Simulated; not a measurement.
# Rb4O8CoIrSi2, PBE: a self-consistent calculation at fixed positions

Program: an electronic-structure code (development build), plane waves with its own PAW datasets. The cell is a crystal's, with a point defect. It was generated, and needn't be a real material.

## Input

Lengths are in Å, energies in eV and positions fractional. Keys for the starting density, mixing and convergence are left out.

```yaml
crystal:
  lattice:
    - [5.619937, -0.046269, -0.029803]
    - [2.859348, -6.012906, -0.008702]
    - [0.041735, 0.008135, -7.948322]
  atoms:
    - { symbol: Rb, position: [0.070804, 0.849019, 0.76941] }
    - { symbol: Rb, position: [0.918173, 0.160197, 0.276296] }
    - { symbol: Rb, position: [0.596219, 0.825774, 0.413938] }
    - { symbol: Rb, position: [0.414157, 0.17799, 0.921489] }
    - { symbol: O, position: [0.637301, 0.711875, 0.783391] }
    - { symbol: O, position: [0.350809, 0.302067, 0.289374] }
    - { symbol: Co, position: [0.778503, 0.415417, 0.69186] }
    - { symbol: Ir, position: [0.211446, 0.585644, 0.196798] }
    - { symbol: Si, position: [0.700458, 0.60161, 0.974776] }
    - { symbol: Si, position: [0.303271, 0.394607, 0.47782] }
    - { symbol: O, position: [0.433799, 0.68106, 0.080968] }
    - { symbol: O, position: [0.562249, 0.320866, 0.577617] }
    - { symbol: O, position: [0.873973, 0.686651, 0.074208] }
    - { symbol: O, position: [0.112061, 0.315987, 0.568662] }
    - { symbol: O, position: [0.820239, 0.353682, 0.939109] }
    - { symbol: O, position: [0.179679, 0.649086, 0.442916] }
kpoints:
  mp_grid: { grid: [4, 3, 3], shift: [0.0, 0.5, 0.5] }
magnetization:
  spin_polarized: false
scf:
  occupations: { method: fermi_dirac }
  lower_state_search: "off"
hamiltonian:
  pseudopotentials: { kind: paw }
  xc: pbe
basis:
  ecutwfc: 420
```

## Result

- Free energy: -35943.6848 eV per cell, -2246.4803 eV per atom (its zero depends on the PAW datasets)
- Energy extrapolated to zero smearing: -35943.4377 eV per cell
- Valence electrons: 126
- k-points at the start of the run: 19
- Spin: not polarised

Electrons near each atom are the smooth valence density's integral over a sphere (radii in Å: Rb 1.40, O 0.95, Co 1.39, Ir 1.40, Si 1.40). The spheres may overlap, only waves up to 11 Å⁻¹ are summed, and the values aren't ionic charges.

| Atom | Electrons |
|---|---|
| Rb 1 | 7.47 |
| Rb 2 | 7.48 |
| Rb 3 | 7.47 |
| Rb 4 | 7.48 |
| O 5 | 5.80 |
| O 6 | 5.95 |
| Co 7 | 17.24 |
| Ir 8 | 16.76 |
| Si 9 | 8.46 |
| Si 10 | 8.78 |
| O 11 | 5.93 |
| O 12 | 5.90 |
| O 13 | 5.91 |
| O 14 | 5.86 |
| O 15 | 5.91 |
| O 16 | 5.91 |

Long-wave Fourier components of the smooth valence density, as its integral over the cell times exp(-iG·r), in electrons:

| h k l | d, Å | Re | Im |
|---|---|---|---|
| 0 0 1 | 7.948 | -1.23 | 0.14 |
| 0 1 0 | 5.989 | -35.4 | -0.52 |
| 1 1 0 | 5.120 | 4.79 | -0.72 |
| 1 0 0 | 5.055 | 0.85 | 2.24 |
| 0 1 -1 | 4.788 | -9.57 | 11.8 |
| 0 1 1 | 4.778 | 11.3 | 10.7 |
| 1 1 1 | 4.321 | 25.9 | -0.40 |
| 1 1 -1 | 4.287 | -27.3 | -3.34 |
| 1 0 1 | 4.286 | -28.0 | 1.51 |
| 1 0 -1 | 4.245 | 26.8 | 2.40 |
| 0 0 2 | 3.974 | -11.2 | -8.59 |
| 0 1 -2 | 3.315 | 4.52 | -19.6 |
| 0 1 2 | 3.308 | 4.07 | 18.8 |
| 1 2 0 | 3.280 | -12.3 | 0.74 |

This state isn't known to be the ground state.
